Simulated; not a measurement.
# NiF3, PBE +U: a self-consistent calculation at fixed positions

Program: an electronic-structure code (development build), plane waves with its own PAW datasets. The cell is a known structure type with other elements put in, at an estimated volume. It was generated, and needn't be a real material.

## Input

Lengths are in Å, energies in eV and positions fractional. Keys for the starting density, mixing and convergence are left out.

```yaml
crystal:
  lattice:
    - [3.82056265, 0.0, 0.0]
    - [0.0, 3.82056265, 0.0]
    - [0.0, 0.0, 3.82056265]
  atoms:
    - { symbol: Ni, position: [0.0, 0.0, 0.0], spin: 3.0 }
    - { symbol: F, position: [0.5, 0.0, 0.0] }
    - { symbol: F, position: [0.0, 0.5, 0.0] }
    - { symbol: F, position: [0.0, 0.0, 0.5] }
kpoints:
  mp_grid: { grid: [5, 5, 5], shift: [0.5, 0.5, 0.5] }
magnetization:
  spin_polarized: true
scf:
  occupations: { method: fermi_dirac }
hamiltonian:
  pseudopotentials: { kind: paw }
  xc: pbe
  hubbard:
    projectors: all-electron-ortho-atomic
    sites: [{ species: Ni, l: d, u_eff: 5.93 }]
basis:
  ecutwfc: 420
```

## Result

- Free energy: -8260.5359 eV per cell, -2065.1340 eV per atom (its zero depends on the PAW datasets)
- Energy extrapolated to zero smearing: -8260.5071 eV per cell
- Valence electrons: 39
- k-points at the start of the run: 10
- Spin: collinear
- Total spin moment of the cell: about 1.1 μB

Electrons near each atom are the smooth valence density's integral over a sphere (radii in Å: Ni 1.38, F 0.96). The spheres may overlap, only waves up to 11 Å⁻¹ are summed, and the values aren't ionic charges. The spin moments are the program's own, from other spheres that don't overlap.

| Atom | Electrons | Spin moment, μB |
|---|---|---|
| Ni 1 | 18.06 | 1.39 |
| F 2 | 6.66 | -0.13 |
| F 3 | 6.66 | -0.13 |
| F 4 | 6.66 | -0.13 |

Eigenvalues of the Hubbard occupation matrices (spin up; spin down):

- Ni 1 3d: 0.87 0.87 1.00 1.00 1.00; 0.14 0.14 1.00 1.00 1.00

Long-wave Fourier components of the smooth valence density, as the integral over the cell of the density times exp(-iG·r), in electrons:

| h k l | d, Å | Re | Im |
|---|---|---|---|
| 0 0 1 | 3.821 | 20.5 | 0.00 |
| 0 1 0 | 3.821 | 20.5 | 0.00 |
| 1 0 0 | 3.821 | 20.5 | 0.00 |
| 0 1 1 | 2.701 | 7.48 | 0.00 |
| 0 1 -1 | 2.701 | 7.48 | 0.00 |
| 1 0 1 | 2.701 | 7.48 | 0.00 |
| 1 0 -1 | 2.701 | 7.48 | 0.00 |
| 1 1 0 | 2.701 | 7.48 | 0.00 |
| 1 -1 0 | 2.701 | 7.48 | 0.00 |
| 1 1 1 | 2.206 | -1.87 | 0.00 |
| 1 1 -1 | 2.206 | -1.87 | 0.00 |
| 1 -1 1 | 2.206 | -1.87 | 0.00 |
| 1 -1 -1 | 2.206 | -1.87 | 0.00 |
| 0 0 2 | 1.910 | 21.3 | 0.00 |

This state isn't known to be the ground state.
